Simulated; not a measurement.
# Na4Cl2Br2, PBE: a self-consistent calculation at fixed positions

Program: an electronic-structure code (development build), plane waves with its own PAW datasets. The cell is a known structure type with other elements put in, at an estimated volume. It was generated, and needn't be a real material.

## Input

Lengths are in Å, energies in eV and positions fractional. Keys for the starting density, mixing and convergence are left out.

```yaml
crystal:
  lattice:
    - [4.186111, 0.0, 0.0]
    - [0.0, 7.135103, 0.0]
    - [0.0, -2.445857, 6.820099]
  atoms:
    - { symbol: Na, position: [0.02037, 0.76842, 0.25537] }
    - { symbol: Na, position: [0.52121, 0.76797, 0.75364] }
    - { symbol: Na, position: [0.02121, 0.23203, 0.74636] }
    - { symbol: Na, position: [0.52037, 0.23158, 0.24463] }
    - { symbol: Cl, position: [0.52013, 0.50073, 0.00034] }
    - { symbol: Cl, position: [0.02013, 0.49927, 0.49966] }
    - { symbol: Br, position: [0.02162, 0.99945, 0.99954] }
    - { symbol: Br, position: [0.52162, 0.00055, 0.50046] }
kpoints:
  mp_grid: { grid: [4, 3, 3], shift: [0.5, 0.0, 0.5] }
magnetization:
  spin_polarized: false
scf:
  occupations: { method: fermi_dirac, width: 0.092 }
  lower_state_search: "off"
hamiltonian:
  pseudopotentials: { kind: paw }
  xc: pbe
basis:
  ecutwfc: 420
```

## Result

- Free energy: -13684.3155 eV per cell, -1710.5394 eV per atom (its zero depends on the PAW datasets)
- Energy extrapolated to zero smearing: -13684.3155 eV per cell
- Valence electrons: 64
- k-points at the start of the run: 10
- Spin: not polarised

Electrons near each atom are the smooth valence density's integral over a sphere (radii in Å: Na 1.40, Cl 1.28, Br 1.40). The spheres may overlap, only waves up to 11 Å⁻¹ are summed, and the values aren't ionic charges.

| Atom | Electrons |
|---|---|
| Na 1 | 8.22 |
| Na 2 | 8.22 |
| Na 3 | 8.22 |
| Na 4 | 8.22 |
| Cl 5 | 6.21 |
| Cl 6 | 6.21 |
| Br 7 | 6.16 |
| Br 8 | 6.16 |

Long-wave Fourier components of the smooth valence density, as its integral over the cell times exp(-iG·r), in electrons:

| h k l | d, Å | Re | Im |
|---|---|---|---|
| 0 1 0 | 6.716 | 3.12 | 0.00 |
| 0 1 -1 | 5.880 | 0.00 | -0.09 |
| 0 1 1 | 4.138 | 0.00 | -0.08 |
| 1 0 1 | 3.568 | -1.96 | 0.18 |
| 1 0 -1 | 3.568 | -1.96 | 0.18 |
| 0 1 -2 | 3.565 | -2.80 | 0.00 |
| 1 1 0 | 3.553 | -0.08 | -0.01 |
| 1 -1 0 | 3.553 | 0.08 | 0.01 |
| 0 2 -1 | 3.520 | 0.00 | -0.05 |
| 1 1 -1 | 3.410 | -12.1 | 1.58 |
| 1 -1 1 | 3.410 | -12.1 | 1.58 |
| 0 0 2 | 3.410 | -12.2 | 0.00 |
| 0 2 0 | 3.358 | -11.7 | 0.00 |
| 1 1 1 | 2.943 | 38.3 | -5.02 |

This state isn't known to be the ground state.
